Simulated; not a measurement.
# FI2Al2, a composed functional: a self-consistent calculation at fixed positions

Program: an electronic-structure code (development build), plane waves with its own PAW datasets. The cell is a known structure type with other elements put in, at an estimated volume. It was generated, and needn't be a real material.

## Input

Lengths are in Å, energies in eV and positions fractional. Keys for the starting density, mixing and convergence are left out.

```yaml
crystal:
  lattice:
    - [0.0, 3.982094, 0.0]
    - [3.822501, 0.0, 0.0]
    - [1.91125, 1.991047, -8.478509]
  atoms:
    - { symbol: F, position: [0.0, 0.0, 0.0] }
    - { symbol: I, position: [0.16072, 0.16072, 0.67856] }
    - { symbol: I, position: [0.83928, 0.83928, 0.32144] }
    - { symbol: Al, position: [0.5, 0.0, 0.0] }
    - { symbol: Al, position: [0.0, 0.5, 0.0] }
kpoints:
  mp_grid: { grid: [5, 5, 2], shift: [0.5, 0.5, 0.5] }
magnetization:
  spin_polarized: false
scf:
  occupations: { method: gaussian, width: 0.0117 }
  lower_state_search: "off"
hamiltonian:
  pseudopotentials: { kind: paw }
  xc: { exchange: { slater: 0.44, rpw86: 0.56 }, correlation: lyp }
basis:
  ecutwfc: 420
```

## Result

- Free energy: -16740.5393 eV per cell, -3348.1079 eV per atom (its zero depends on the PAW datasets)
- Energy extrapolated to zero smearing: -16740.5391 eV per cell
- Valence electrons: 47
- k-points at the start of the run: 25
- Spin: not polarised

Electrons near each atom are the smooth valence density's integral over a sphere (radii in Å: F 0.96, I 1.40, Al 1.40). The spheres may overlap, only waves up to 11 Å⁻¹ are summed, and the values aren't ionic charges.

| Atom | Electrons |
|---|---|
| F 1 | 6.88 |
| I 2 | 15.02 |
| I 3 | 15.02 |
| Al 4 | 2.16 |
| Al 5 | 2.35 |

Long-wave Fourier components of the smooth valence density, as its integral over the cell times exp(-iG·r), in electrons:

| h k l | d, Å | Re | Im |
|---|---|---|---|
| 0 0 1 | 8.479 | -2.28 | 0.00 |
| 0 0 2 | 4.239 | -7.64 | 0.00 |
| 1 0 0 | 3.877 | 18.8 | 0.00 |
| 1 0 1 | 3.877 | 18.8 | 0.00 |
| 0 1 0 | 3.729 | 18.4 | 0.00 |
| 0 1 1 | 3.729 | 18.4 | 0.00 |
| 1 0 2 | 3.255 | -16.0 | 0.00 |
| 1 0 -1 | 3.255 | -16.0 | 0.00 |
| 0 1 2 | 3.166 | -15.6 | 0.00 |
| 0 1 -1 | 3.166 | -15.6 | 0.00 |
| 0 0 3 | 2.826 | 24.6 | 0.00 |
| 1 1 1 | 2.758 | 23.4 | 0.00 |
| 1 -1 0 | 2.758 | 23.4 | 0.00 |
| 1 1 0 | 2.622 | -3.00 | 0.00 |

This state isn't known to be the ground state.
